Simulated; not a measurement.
# Li2PbSiS4, PBE: a self-consistent calculation at fixed positions

Program: an electronic-structure code (development build), plane waves with its own PAW datasets. The cell is a slab in vacuum. It was generated, and needn't be a real material.

## Input

Lengths are in Å, energies in eV and positions fractional. Keys for the starting density, mixing and convergence are left out.

```yaml
crystal:
  lattice:
    - [5.994119, 0.0, 0.0]
    - [-0.82895, -5.992255, 0.0]
    - [0.0, 0.0, 19.66214394]
  atoms:
    - { symbol: Li, position: [0.089955, 0.608157, 0.45022588] }
    - { symbol: Li, position: [0.603459, 0.112937, 0.45551822] }
    - { symbol: Pb, position: [0.08703, 0.09531, 0.56307931] }
    - { symbol: Si, position: [0.574577, 0.612386, 0.5657343] }
    - { symbol: S, position: [0.2587, 0.231829, 0.43230281] }
    - { symbol: S, position: [0.60348, 0.219367, 0.56769719] }
    - { symbol: S, position: [0.740009, 0.758596, 0.48137686] }
    - { symbol: S, position: [0.252542, 0.633875, 0.56546888] }
kpoints:
  mp_grid: { grid: [3, 3, 1], shift: [0.5, 0.5, 0.0] }
magnetization:
  spin_polarized: false
scf:
  occupations: { method: gaussian, width: 0.158 }
  lower_state_search: "off"
hamiltonian:
  pseudopotentials: { kind: paw }
  xc: pbe
efield:
  axis: 3
  dipole_correction: true
basis:
  ecutwfc: 420
```

## Result

- Free energy: -16563.3603 eV per cell, -2070.4200 eV per atom (its zero depends on the PAW datasets)
- Energy extrapolated to zero smearing: -16563.3532 eV per cell
- Valence electrons: 48
- k-points at the start of the run: 5
- Spin: not polarised

Electrons near each atom are the smooth valence density's integral over a sphere (radii in Å: Li 1.40, Pb 1.40, Si 1.40, S 1.32). The spheres may overlap, only waves up to 11 Å⁻¹ are summed, and the values aren't ionic charges.

| Atom | Electrons |
|---|---|
| Li 1 | 2.54 |
| Li 2 | 2.85 |
| Pb 3 | 11.80 |
| Si 4 | 3.80 |
| S 5 | 5.16 |
| S 6 | 5.20 |
| S 7 | 5.41 |
| S 8 | 5.49 |

Long-wave Fourier components of the smooth valence density, as its integral over the cell times exp(-iG·r), in electrons:

| h k l | d, Å | Re | Im |
|---|---|---|---|
| 0 0 1 | 19.662 | -43.8 | 6.79 |
| 0 0 2 | 9.831 | 32.7 | -11.5 |
| 0 0 3 | 6.554 | -18.1 | 12.9 |
| 0 1 0 | 5.992 | 5.87 | -6.19 |
| 1 0 0 | 5.938 | 2.75 | -6.70 |
| 0 1 1 | 5.732 | -4.58 | 6.88 |
| 0 1 -1 | 5.732 | -6.24 | 3.53 |
| 1 0 1 | 5.684 | -1.60 | 6.87 |
| 1 0 -1 | 5.684 | -3.57 | 4.49 |
| 0 1 2 | 5.117 | 2.49 | -5.67 |
| 0 1 -2 | 5.117 | 5.78 | 0.47 |
| 1 0 2 | 5.082 | 0.10 | -5.23 |
| 1 0 -2 | 5.082 | 4.02 | -0.66 |
| 0 0 4 | 4.915 | 4.04 | -11.1 |

This state isn't known to be the ground state.
